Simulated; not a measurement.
# Co2B6In2, PBE: a self-consistent calculation at fixed positions

Program: an electronic-structure code (development build), plane waves with its own PAW datasets. The cell is a known structure type with other elements put in, at an estimated volume. It was generated, and needn't be a real material.

## Input

Lengths are in Å, energies in eV and positions fractional. Keys for the starting density, mixing and convergence are left out.

```yaml
crystal:
  lattice:
    - [3.324496, 0.0, 0.0]
    - [1.662248, -9.596202, 0.0]
    - [0.0, 0.0, -3.258881]
  atoms:
    - { symbol: Co, position: [0.205, 0.59, 0.75] }
    - { symbol: Co, position: [0.795, 0.41, 0.25] }
    - { symbol: B, position: [0.653, 0.694, 0.75] }
    - { symbol: B, position: [0.347, 0.306, 0.25] }
    - { symbol: In, position: [0.928, 0.144, 0.75] }
    - { symbol: In, position: [0.072, 0.856, 0.25] }
    - { symbol: B, position: [0.326, 0.348, 0.75] }
    - { symbol: B, position: [0.674, 0.652, 0.25] }
    - { symbol: B, position: [0.525, 0.95, 0.75] }
    - { symbol: B, position: [0.475, 0.05, 0.25] }
kpoints:
  mp_grid: { grid: [6, 2, 6], shift: [0.0, 0.5, 0.0] }
magnetization:
  spin_polarized: false
scf:
  occupations: { method: gaussian, width: 0.0536 }
  lower_state_search: "off"
hamiltonian:
  pseudopotentials: { kind: paw }
  xc: pbe
basis:
  ecutwfc: 420
```

## Result

- Free energy: -22377.0991 eV per cell, -2237.7099 eV per atom (its zero depends on the PAW datasets)
- Energy extrapolated to zero smearing: -22377.0946 eV per cell
- Valence electrons: 78
- k-points at the start of the run: 24
- Spin: not polarised

Electrons near each atom are the smooth valence density's integral over a sphere (radii in Å: Co 1.39, B 1.15, In 1.40). The spheres may overlap, only waves up to 11 Å⁻¹ are summed, and the values aren't ionic charges.

| Atom | Electrons |
|---|---|
| Co 1 | 16.99 |
| Co 2 | 16.99 |
| B 3 | 3.38 |
| B 4 | 3.38 |
| In 5 | 11.64 |
| In 6 | 11.64 |
| B 7 | 3.14 |
| B 8 | 3.14 |
| B 9 | 2.91 |
| B 10 | 2.91 |

Long-wave Fourier components of the smooth valence density, as its integral over the cell times exp(-iG·r), in electrons:

| h k l | d, Å | Re | Im |
|---|---|---|---|
| 0 1 0 | 9.596 | -12.6 | 0.00 |
| 0 2 0 | 4.798 | 6.66 | 0.00 |
| 1 0 0 | 3.276 | 15.6 | 0.00 |
| 1 1 0 | 3.276 | 15.5 | 0.00 |
| 0 3 0 | 3.199 | -3.66 | 0.00 |
| 0 1 1 | 3.086 | -2.88 | 0.00 |
| 0 1 -1 | 3.086 | 2.88 | 0.00 |
| 1 2 0 | 2.950 | -12.7 | 0.00 |
| 1 -1 0 | 2.950 | -12.7 | 0.00 |
| 0 2 1 | 2.696 | 32.8 | 0.00 |
| 0 2 -1 | 2.696 | -32.8 | 0.00 |
| 1 3 0 | 2.513 | 11.4 | 0.00 |
| 1 -2 0 | 2.513 | 11.5 | 0.00 |
| 0 4 0 | 2.399 | -25.4 | 0.00 |

This state isn't known to be the ground state.
